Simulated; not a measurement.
# TeTi, HSE06: a self-consistent calculation at fixed positions

Program: an electronic-structure code (development build), plane waves with its own PAW datasets. The cell is a known structure type with other elements put in, at an estimated volume. It was generated, and needn't be a real material.

## Input

Lengths are in Å, energies in eV and positions fractional. Keys for the starting density, mixing and convergence are left out.

```yaml
crystal:
  lattice:
    - [0.0, 2.95661718, 2.95661718]
    - [2.95661718, 0.0, 2.95661718]
    - [2.95661718, 2.95661718, 0.0]
  atoms:
    - { symbol: Te, position: [0.25, 0.25, 0.25] }
    - { symbol: Ti, position: [0.0, 0.0, 0.0], spin: 1.0 }
kpoints:
  mp_grid: { grid: [5, 5, 5], shift: [0, 0, 0] }
magnetization:
  spin_polarized: true
scf:
  occupations: { method: cold, width: 0.0568 }
hamiltonian:
  pseudopotentials: { kind: paw }
  xc: hse06
basis:
  ecutwfc: 420
```

## Result

- Free energy: -9483.6468 eV per cell, -4741.8234 eV per atom (its zero depends on the PAW datasets)
- Energy extrapolated to zero smearing: -9483.6468 eV per cell
- Valence electrons: 28
- k-points at the start of the run: 10
- Spin: collinear
- Total spin moment of the cell: about 2.0 μB

Electrons near each atom are the smooth valence density's integral over a sphere (radii in Å: Te 1.40, Ti 1.40). The spheres may overlap, only waves up to 11 Å⁻¹ are summed, and the values aren't ionic charges. The spin moments are the program's own, from other spheres that don't overlap.

| Atom | Electrons | Spin moment, μB |
|---|---|---|
| Te 1 | 14.53 | -0.03 |
| Ti 2 | 11.10 | 1.48 |

Long-wave Fourier components of the smooth valence density, as its integral over the cell times exp(-iG·r), in electrons:

| h k l | d, Å | Re | Im |
|---|---|---|---|
| 0 0 1 | 3.414 | 8.02 | -10.5 |
| 0 1 0 | 3.414 | 8.03 | -10.5 |
| 1 0 0 | 3.414 | 8.03 | -10.5 |
| 1 1 1 | 3.414 | 8.03 | 10.5 |
| 0 1 1 | 2.957 | -2.01 | 0.00 |
| 1 0 1 | 2.957 | -2.01 | 0.00 |
| 1 1 0 | 2.957 | -2.01 | 0.00 |
| 0 1 -1 | 2.091 | 11.5 | 0.00 |
| 1 0 -1 | 2.091 | 11.5 | 0.00 |
| 1 1 2 | 2.091 | 11.5 | 0.00 |
| 1 2 1 | 2.091 | 11.5 | 0.00 |
| 1 -1 0 | 2.091 | 11.5 | 0.00 |
| 2 1 1 | 2.091 | 11.5 | 0.00 |
| 0 1 2 | 1.783 | 4.14 | 4.97 |

This state isn't known to be the ground state.
